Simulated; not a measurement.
# SrO6CuTe, PBE0: a self-consistent calculation at fixed positions

Program: an electronic-structure code (development build), plane waves with its own PAW datasets. The cell is a known structure type with other elements put in, then strained and with its atoms displaced. It was generated, and needn't be a real material.

## Input

Lengths are in Å, energies in eV and positions fractional. Keys for the starting density, mixing and convergence are left out.

```yaml
crystal:
  lattice:
    - [2.445361, 4.45921, -0.03629]
    - [-2.46827, 4.472437, -0.048568]
    - [0.013099, -0.052264, 5.304924]
  atoms:
    - { symbol: Sr, position: [0.041132, 0.975532, 0.066959] }
    - { symbol: O, position: [0.395625, 0.636548, 0.27822] }
    - { symbol: O, position: [0.978419, 0.354841, 0.295155] }
    - { symbol: O, position: [0.56721, 0.054612, 0.326207] }
    - { symbol: O, position: [0.979273, 0.622747, 0.688481] }
    - { symbol: O, position: [0.657701, 0.386515, 0.719075] }
    - { symbol: O, position: [0.426056, 0.952548, 0.689271] }
    - { symbol: Cu, position: [0.70795, 0.623625, 0.502772] }
    - { symbol: Te, position: [0.32713, 0.333481, 0.495805] }
kpoints:
  mp_grid: { grid: [3, 3, 2], shift: [0, 0, 0] }
magnetization:
  spin_polarized: false
scf:
  occupations: { method: fermi_dirac }
hamiltonian:
  pseudopotentials: { kind: paw }
  xc: pbe0
basis:
  ecutwfc: 420
```

## Result

The hybrid ran on the mesh above. Its free energy and density were then corrected to a 4×4×4 mesh, by adding the change that a PBE run showed between the two meshes.

- Free energy: -20546.9349 eV per cell, -2282.9928 eV per atom (its zero depends on the PAW datasets)
- Valence electrons: 81
- k-points at the start of the run: 10
- Spin: not polarised

Electrons near each atom are the smooth valence density's integral over a sphere (radii in Å: Sr 1.40, O 0.95, Cu 1.40, Te 1.40). The spheres may overlap, only waves up to 11 Å⁻¹ are summed, and the values aren't ionic charges.

| Atom | Electrons |
|---|---|
| Sr 1 | 8.33 |
| O 2 | 5.73 |
| O 3 | 5.86 |
| O 4 | 6.16 |
| O 5 | 5.83 |
| O 6 | 5.62 |
| O 7 | 5.70 |
| Cu 8 | 21.08 |
| Te 9 | 15.92 |

Long-wave Fourier components of the smooth valence density, as its integral over the cell times exp(-iG·r), in electrons:

| h k l | d, Å | Re | Im |
|---|---|---|---|
| 0 0 1 | 5.304 | -33.3 | -3.06 |
| 1 1 0 | 4.465 | -11.8 | -8.97 |
| 0 1 0 | 4.314 | -15.2 | 2.09 |
| 1 0 0 | 4.295 | -9.58 | 6.17 |
| 1 1 -1 | 3.449 | 21.1 | 7.90 |
| 1 1 1 | 3.384 | 20.8 | 0.68 |
| 0 1 -1 | 3.370 | 22.9 | 1.68 |
| 1 0 -1 | 3.346 | 18.8 | -6.55 |
| 1 0 1 | 3.330 | 10.7 | -8.65 |
| 0 1 1 | 3.325 | 16.8 | -3.88 |
| 0 0 2 | 2.652 | 4.97 | -3.17 |
| 1 2 0 | 2.552 | 14.2 | 5.96 |
| 2 1 0 | 2.540 | 17.2 | -3.80 |
| 1 -1 0 | 2.457 | 8.78 | -8.22 |

This state isn't known to be the ground state.
